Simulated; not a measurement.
# F2, a composed functional: a self-consistent calculation at fixed positions

Program: an electronic-structure code (development build), plane waves with its own PAW datasets. The system is an isolated atom, molecule or cluster in a periodic box.

## Input

Lengths are in Å, energies in eV and positions fractional. Keys for the starting density, mixing and convergence are left out.

```yaml
crystal:
  lattice:
    - [12.431392, 0.0, 0.0]
    - [0.0, 12.537975, 0.0]
    - [0.0, 0.0, 9.189034]
  atoms:
    - { symbol: F, position: [0.192721, 0.846676, 0.317182] }
    - { symbol: F, position: [0.134391, 0.926329, 0.296122] }
kpoints:
  mp_grid: { grid: [1, 1, 1], shift: [0.0, 0.0, 0.0] }
magnetization:
  spin_polarized: false
scf:
  occupations: { method: fermi_dirac }
  lower_state_search: "off"
hamiltonian:
  pseudopotentials: { kind: paw }
  xc: { exchange: r2scan, correlation: pbesol }
basis:
  ecutwfc: 500
```

## Result

- Free energy: -1616.0937 eV per cell, -808.0469 eV per atom (its zero depends on the PAW datasets)
- Energy extrapolated to zero smearing: -1616.0937 eV per cell
- Valence electrons: 14
- k-points at the start of the run: 1
- Spin: not polarised

Electrons near each atom are the smooth valence density's integral over a sphere (radii in Å: F 0.96). The spheres may overlap, only waves up to 11 Å⁻¹ are summed, and the values aren't ionic charges.

| Atom | Electrons |
|---|---|
| F 1 | 7.02 |
| F 2 | 7.02 |

Long-wave Fourier components of the smooth valence density, as its integral over the cell times exp(-iG·r), in electrons:

| h k l | d, Å | Re | Im |
|---|---|---|---|
| 0 1 0 | 12.538 | 10.1 | 8.72 |
| 1 0 0 | 12.431 | 6.99 | -11.6 |
| 0 0 1 | 9.189 | -4.71 | -12.7 |
| 1 1 0 | 8.828 | 12.8 | -4.17 |
| 1 -1 0 | 8.828 | -2.08 | -12.1 |
| 0 1 1 | 7.412 | 4.58 | -12.3 |
| 0 1 -1 | 7.412 | -11.1 | 6.09 |
| 1 0 1 | 7.389 | -12.7 | -2.40 |
| 1 0 -1 | 7.389 | 8.23 | 10.4 |
| 1 1 1 | 6.366 | -8.13 | -10.3 |
| 1 1 -1 | 6.366 | -0.54 | 13.0 |
| 1 -1 1 | 6.366 | -9.95 | 5.78 |
| 1 -1 -1 | 6.366 | 12.0 | 2.26 |
| 0 2 0 | 6.269 | 1.65 | 11.4 |

This state isn't known to be the ground state.
